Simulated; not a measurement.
# Re2HgSnSc4, HSE06: a self-consistent calculation at fixed positions

Program: an electronic-structure code (development build), plane waves with its own PAW datasets. The cell is a known structure type with other elements put in, then strained and with its atoms displaced. It was generated, and needn't be a real material.

## Input

Lengths are in Å, energies in eV and positions fractional. Keys for the starting density, mixing and convergence are left out.

```yaml
crystal:
  lattice:
    - [-3.70176, 3.358565, 3.177214]
    - [3.660596, -3.649658, 3.470445]
    - [3.976873, 3.924771, -3.518741]
  atoms:
    - { symbol: Re, position: [0.500505, 0.010251, 0.503985] }
    - { symbol: Re, position: [0.993499, 0.503613, 0.500065] }
    - { symbol: Hg, position: [0.498393, 0.494399, 0.996056] }
    - { symbol: Sn, position: [0.003396, 0.001916, 0.997336] }
    - { symbol: Sc, position: [0.416474, 0.418106, 0.362715] }
    - { symbol: Sc, position: [0.58271, 0.942662, 0.996428] }
    - { symbol: Sc, position: [0.05356, 0.046509, 0.628073] }
    - { symbol: Sc, position: [0.949918, 0.582647, 0.004655] }
kpoints:
  mp_grid: { grid: [2, 2, 2], shift: [0, 0, 0] }
magnetization:
  spin_polarized: false
scf:
  occupations: { method: fermi_dirac }
hamiltonian:
  pseudopotentials: { kind: paw }
  xc: hse06
basis:
  ecutwfc: 420
```

## Result

The hybrid ran on the mesh above. Its free energy and density were then corrected to a 4×4×4 mesh, by adding the change that a PBE run showed between the two meshes.

- Free energy: -50119.8970 eV per cell, -6264.9871 eV per atom (its zero depends on the PAW datasets)
- Valence electrons: 108
- k-points at the start of the run: 8
- Spin: not polarised

Electrons near each atom are the smooth valence density's integral over a sphere (radii in Å: Re 1.40, Hg 1.40, Sn 1.40, Sc 1.40). The spheres may overlap, only waves up to 11 Å⁻¹ are summed, and the values aren't ionic charges.

| Atom | Electrons |
|---|---|
| Re 1 | 13.17 |
| Re 2 | 13.15 |
| Hg 3 | 18.89 |
| Sn 4 | 12.81 |
| Sc 5 | 9.53 |
| Sc 6 | 9.58 |
| Sc 7 | 9.50 |
| Sc 8 | 9.55 |

Long-wave Fourier components of the smooth valence density, as its integral over the cell times exp(-iG·r), in electrons:

| h k l | d, Å | Re | Im |
|---|---|---|---|
| 0 0 1 | 5.454 | 9.80 | 0.52 |
| 0 1 -1 | 5.125 | -4.27 | -0.55 |
| 1 -1 0 | 5.070 | 10.0 | -2.08 |
| 1 0 -1 | 5.019 | -4.21 | 0.23 |
| 0 1 0 | 4.982 | -4.06 | -0.62 |
| 1 0 0 | 4.685 | -3.99 | -0.07 |
| 1 -1 -1 | 3.811 | 25.1 | 1.22 |
| 1 -1 1 | 3.624 | 24.3 | 1.22 |
| 1 1 -1 | 3.313 | 13.7 | -0.37 |
| 1 0 -2 | 3.146 | -4.30 | 18.2 |
| 0 1 -2 | 3.115 | -4.64 | 17.1 |
| 0 1 1 | 3.019 | -5.43 | 17.2 |
| 1 -2 0 | 2.977 | -4.29 | 17.0 |
| 1 -2 1 | 2.959 | -4.28 | 17.9 |

This state isn't known to be the ground state.
